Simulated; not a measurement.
# NbF3K, PBE with spin-orbit coupling: a self-consistent calculation at fixed positions

Program: an electronic-structure code (development build), plane waves with its own PAW datasets. The cell is a known structure type with other elements put in, at an estimated volume. It was generated, and needn't be a real material.

## Input

Lengths are in Å, energies in eV and positions fractional. Keys for the starting density, mixing and convergence are left out.

```yaml
crystal:
  lattice:
    - [4.21367898, 0.0, 0.0]
    - [0.0, 4.21367898, 0.0]
    - [0.0, 0.0, 4.21367898]
  atoms:
    - { symbol: Nb, position: [0.5, 0.5, 0.5], spin: 1, spin_axis: [-0.03988, -0.34052, 0.93939] }
    - { symbol: F, position: [0.5, 0.5, 0.0] }
    - { symbol: F, position: [0.0, 0.5, 0.5] }
    - { symbol: F, position: [0.5, 0.0, 0.5] }
    - { symbol: K, position: [0.0, 0.0, 0.0] }
kpoints:
  mp_grid: { grid: [4, 4, 4], shift: [0.5, 0.5, 0.5] }
magnetization:
  noncollinear: true
  spin_orbit: true
scf:
  occupations: { method: fermi_dirac, width: 0.0237 }
hamiltonian:
  pseudopotentials: { kind: paw_fr }
  xc: pbe
basis:
  ecutwfc: 420
```

## Result

- Free energy: -8518.4875 eV per cell, -1703.6975 eV per atom (its zero depends on the PAW datasets)
- Energy extrapolated to zero smearing: -8518.4842 eV per cell
- Valence electrons: 43
- k-points at the start of the run: 32
- Spin: spinor wavefunctions
- Total spin moment of the cell: about (-0.1, -1.0, 2.8) μB

Electrons near each atom are the smooth valence density's integral over a sphere (radii in Å: Nb 1.40, F 0.96, K 1.40). The spheres may overlap, only waves up to 11 Å⁻¹ are summed, and the values aren't ionic charges. The spin moments are the program's own, under a smooth weight round each atom that overlaps its neighbours', so an atom can show some of a neighbour's spin and they needn't add up to the total.

| Atom | Electrons | Spin moment (x, y, z), μB |
|---|---|---|
| Nb 1 | 11.68 | -0.07, -0.59, 1.63 |
| F 2 | 6.77 | -0.01, -0.10, 0.29 |
| F 3 | 6.77 | -0.01, -0.10, 0.29 |
| F 4 | 6.77 | -0.01, -0.10, 0.29 |
| K 5 | 7.83 | 0.00, -0.01, 0.03 |

Long-wave Fourier components of the smooth valence density, as its integral over the cell times exp(-iG·r), in electrons:

| h k l | d, Å | Re | Im |
|---|---|---|---|
| 0 0 1 | 4.214 | -8.93 | 0.00 |
| 0 1 0 | 4.214 | -8.93 | 0.00 |
| 1 0 0 | 4.214 | -8.93 | 0.00 |
| 0 1 1 | 2.979 | 6.38 | 0.00 |
| 0 1 -1 | 2.979 | 6.38 | 0.00 |
| 1 0 1 | 2.979 | 6.38 | 0.00 |
| 1 0 -1 | 2.979 | 6.38 | 0.00 |
| 1 1 0 | 2.979 | 6.38 | 0.00 |
| 1 -1 0 | 2.979 | 6.38 | 0.00 |
| 1 1 1 | 2.433 | 13.1 | 0.00 |
| 1 1 -1 | 2.433 | 13.1 | 0.00 |
| 1 -1 1 | 2.433 | 13.1 | 0.00 |
| 1 -1 -1 | 2.433 | 13.1 | 0.00 |
| 0 0 2 | 2.107 | 20.0 | 0.00 |

This state isn't known to be the ground state.
